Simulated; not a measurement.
# Cd3, PBE: a self-consistent calculation at fixed positions

Program: an electronic-structure code (development build), plane waves with its own PAW datasets. The cell is a crystal's, with a point defect. It was generated, and needn't be a real material.

## Input

Lengths are in Å, energies in eV and positions fractional. Keys for the starting density, mixing and convergence are left out.

```yaml
crystal:
  lattice:
    - [4.322943, -0.020084, 0.007194]
    - [-0.020084, 4.270954, -0.019291]
    - [0.007018, -0.018818, 4.207788]
  atoms:
    - { symbol: Cd, position: [0.986025, 0.498554, 0.477535] }
    - { symbol: Cd, position: [0.490267, 0.007988, 0.513647] }
    - { symbol: Cd, position: [0.519818, 0.53404, 0.034651] }
kpoints:
  mp_grid: { grid: [4, 4, 4], shift: [0.5, 0.0, 0.0] }
magnetization:
  spin_polarized: false
scf:
  occupations: { method: fermi_dirac }
  lower_state_search: "off"
hamiltonian:
  pseudopotentials: { kind: paw }
  xc: pbe
basis:
  ecutwfc: 420
```

## Result

- Free energy: -24762.9123 eV per cell, -8254.3041 eV per atom (its zero depends on the PAW datasets)
- Energy extrapolated to zero smearing: -24762.8761 eV per cell
- Valence electrons: 60
- k-points at the start of the run: 32
- Spin: not polarised

Electrons near each atom are the smooth valence density's integral over a sphere (radii in Å: Cd 1.40). The spheres may overlap, only waves up to 11 Å⁻¹ are summed, and the values aren't ionic charges.

| Atom | Electrons |
|---|---|
| Cd 1 | 18.72 |
| Cd 2 | 18.74 |
| Cd 3 | 18.76 |

Long-wave Fourier components of the smooth valence density, as its integral over the cell times exp(-iG·r), in electrons:

| h k l | d, Å | Re | Im |
|---|---|---|---|
| 1 0 0 | 4.323 | -16.1 | 2.46 |
| 0 1 0 | 4.271 | -15.8 | 2.47 |
| 0 0 1 | 4.208 | -16.2 | -4.36 |
| 1 -1 0 | 3.052 | -13.5 | -1.37 |
| 1 1 0 | 3.024 | -14.2 | -5.96 |
| 1 0 1 | 3.020 | -12.3 | 1.14 |
| 0 1 -1 | 3.011 | -13.5 | -2.32 |
| 1 0 -1 | 3.010 | -13.5 | 1.44 |
| 0 1 1 | 2.984 | -12.1 | 9.43 |
| 1 -1 1 | 2.481 | 34.4 | 1.35 |
| 1 -1 -1 | 2.461 | 33.7 | 5.00 |
| 1 1 -1 | 2.460 | 34.4 | -0.79 |
| 1 1 1 | 2.451 | 32.3 | -4.20 |
| 2 0 0 | 2.161 | 29.8 | 0.50 |

This state isn't known to be the ground state.
